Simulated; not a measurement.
# Ca8N4, PBEsol: a self-consistent calculation at fixed positions

Program: an electronic-structure code (development build), plane waves with its own PAW datasets. The cell is a slab in vacuum. It was generated, and needn't be a real material.

## Input

Lengths are in Å, energies in eV and positions fractional. Keys for the starting density, mixing and convergence are left out.

```yaml
crystal:
  lattice:
    - [3.645849, 0.0, 0.0]
    - [1.680319, 2.915085, 0.0]
    - [0.0, 0.0, 37.33742113]
  atoms:
    - { symbol: Ca, position: [0.114188, 0.157018, 0.22765365] }
    - { symbol: Ca, position: [0.735009, 0.856295, 0.39297761] }
    - { symbol: Ca, position: [0.326963, 0.512355, 0.54864115] }
    - { symbol: Ca, position: [0.896893, 0.209796, 0.7093804] }
    - { symbol: Ca, position: [0.469736, 0.501862, 0.29374803] }
    - { symbol: Ca, position: [0.033022, 0.189708, 0.45151819] }
    - { symbol: Ca, position: [0.619409, 0.895875, 0.60951068] }
    - { symbol: Ca, position: [0.201557, 0.571756, 0.77234636] }
    - { symbol: "N", position: [0.77504, 0.829565, 0.26073511] }
    - { symbol: "N", position: [0.373267, 0.503555, 0.42409327] }
    - { symbol: "N", position: [0.951985, 0.201586, 0.5808129] }
    - { symbol: "N", position: [0.579302, 0.879851, 0.73848857] }
kpoints:
  mp_grid: { grid: [6, 6, 1], shift: [0.5, 0.0, 0.0] }
magnetization:
  spin_polarized: false
scf:
  occupations: { method: fermi_dirac, width: 0.0192 }
  lower_state_search: "off"
hamiltonian:
  pseudopotentials: { kind: paw }
  xc: pbesol
efield:
  axis: 3
  dipole_correction: true
basis:
  ecutwfc: 420
```

## Result

- Free energy: -15871.8066 eV per cell, -1322.6505 eV per atom (its zero depends on the PAW datasets)
- Energy extrapolated to zero smearing: -15871.8017 eV per cell
- Valence electrons: 100
- k-points at the start of the run: 18
- Spin: not polarised

Electrons near each atom are the smooth valence density's integral over a sphere (radii in Å: Ca 1.40, N 1.02). The spheres may overlap, only waves up to 11 Å⁻¹ are summed, and the values aren't ionic charges.

| Atom | Electrons |
|---|---|
| Ca 1 | 8.68 |
| Ca 2 | 8.77 |
| Ca 3 | 8.72 |
| Ca 4 | 8.79 |
| Ca 5 | 8.69 |
| Ca 6 | 8.85 |
| Ca 7 | 8.81 |
| Ca 8 | 8.66 |
| N 9 | 4.79 |
| N 10 | 4.88 |
| N 11 | 4.85 |
| N 12 | 4.83 |

Long-wave Fourier components of the smooth valence density, as the integral over the cell of the density times exp(-iG·r), in electrons:

| h k l | d, Å | Re | Im |
|---|---|---|---|
| 0 0 1 | 37.337 | -46.4 | 0.31 |
| 0 0 2 | 18.669 | -19.9 | 0.04 |
| 0 0 3 | 12.446 | 4.01 | -0.52 |
| 0 0 4 | 9.334 | 19.7 | 0.48 |
| 0 0 5 | 7.468 | 14.6 | -0.47 |
| 0 0 6 | 6.223 | -43.3 | 1.21 |
| 0 0 7 | 5.334 | 23.2 | -1.94 |
| 0 0 8 | 4.667 | -1.18 | 1.05 |
| 0 0 9 | 4.149 | 0.18 | 1.26 |
| 0 0 10 | 3.734 | 2.70 | -2.45 |
| 0 0 11 | 3.394 | -1.72 | 1.10 |
| 1 0 0 | 3.159 | 1.51 | 0.40 |
| 1 0 1 | 3.147 | 1.11 | -0.84 |
| 1 0 -1 | 3.147 | 1.88 | -4.01 |

This state isn't known to be the ground state.
